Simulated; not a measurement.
# Ge6Ta3, a composed functional: a self-consistent calculation at fixed positions

Program: an electronic-structure code (development build), plane waves with its own PAW datasets. The cell is disordered. It was generated, and needn't be a real material.

## Input

Lengths are in Å, energies in eV and positions fractional. Keys for the starting density, mixing and convergence are left out.

```yaml
crystal:
  lattice:
    - [5.771421, 0.870629, 0.461016]
    - [-0.968144, 4.207365, 0.119385]
    - [-0.153663, -0.264167, 6.151214]
  atoms:
    - { symbol: Ge, position: [0.705921, 0.161302, 0.706849] }
    - { symbol: Ge, position: [0.677424, 0.636346, 0.973482] }
    - { symbol: Ge, position: [0.06241, 0.018288, 0.834109] }
    - { symbol: Ge, position: [0.402146, 0.047978, 0.466313] }
    - { symbol: Ge, position: [0.850377, 0.672085, 0.600296] }
    - { symbol: Ge, position: [0.426266, 0.048177, 0.995942] }
    - { symbol: Ta, position: [0.288413, 0.53378, 0.232765] }
    - { symbol: Ta, position: [0.821621, 0.197087, 0.27724] }
    - { symbol: Ta, position: [0.316372, 0.542375, 0.719154] }
kpoints:
  mp_grid: { grid: [3, 4, 3], shift: [0.5, 0.5, 0.5] }
magnetization:
  spin_polarized: false
scf:
  occupations: { method: fermi_dirac }
  lower_state_search: "off"
hamiltonian:
  pseudopotentials: { kind: paw }
  xc:
    exchange: { pbe: { weight: 1.0, kappa: 1.19, mu: 0.1959 } }
    correlation: lyp
basis:
  ecutwfc: 420
```

## Result

- Free energy: -55390.1699 eV per cell, -6154.4633 eV per atom (its zero depends on the PAW datasets)
- Energy extrapolated to zero smearing: -55390.0499 eV per cell
- Valence electrons: 123
- k-points at the start of the run: 18
- Spin: not polarised

Electrons near each atom are the smooth valence density's integral over a sphere (radii in Å: Ge 1.40, Ta 1.40). The spheres may overlap, only waves up to 11 Å⁻¹ are summed, and the values aren't ionic charges.

| Atom | Electrons |
|---|---|
| Ge 1 | 13.67 |
| Ge 2 | 13.38 |
| Ge 3 | 13.38 |
| Ge 4 | 13.40 |
| Ge 5 | 13.38 |
| Ge 6 | 13.52 |
| Ta 7 | 11.17 |
| Ta 8 | 11.04 |
| Ta 9 | 11.31 |

Long-wave Fourier components of the smooth valence density, as its integral over the cell times exp(-iG·r), in electrons:

| h k l | d, Å | Re | Im |
|---|---|---|---|
| 0 0 1 | 6.152 | 2.72 | 19.3 |
| 1 0 0 | 5.832 | -13.6 | 5.14 |
| 1 0 1 | 4.336 | -13.2 | 3.80 |
| 0 1 0 | 4.307 | 11.6 | -3.43 |
| 1 0 -1 | 4.136 | 2.31 | -7.45 |
| 1 -1 0 | 3.593 | -3.44 | -6.76 |
| 0 1 -1 | 3.537 | 6.74 | -3.14 |
| 0 1 1 | 3.520 | -3.97 | 9.31 |
| 1 1 0 | 3.349 | -3.09 | 1.28 |
| 1 -1 1 | 3.149 | 21.7 | 12.0 |
| 0 0 2 | 3.076 | -1.21 | 0.22 |
| 1 -1 -1 | 3.059 | 4.01 | -7.66 |
| 1 1 1 | 2.970 | 1.71 | -9.05 |
| 2 0 0 | 2.916 | -15.0 | 19.0 |

This state isn't known to be the ground state.
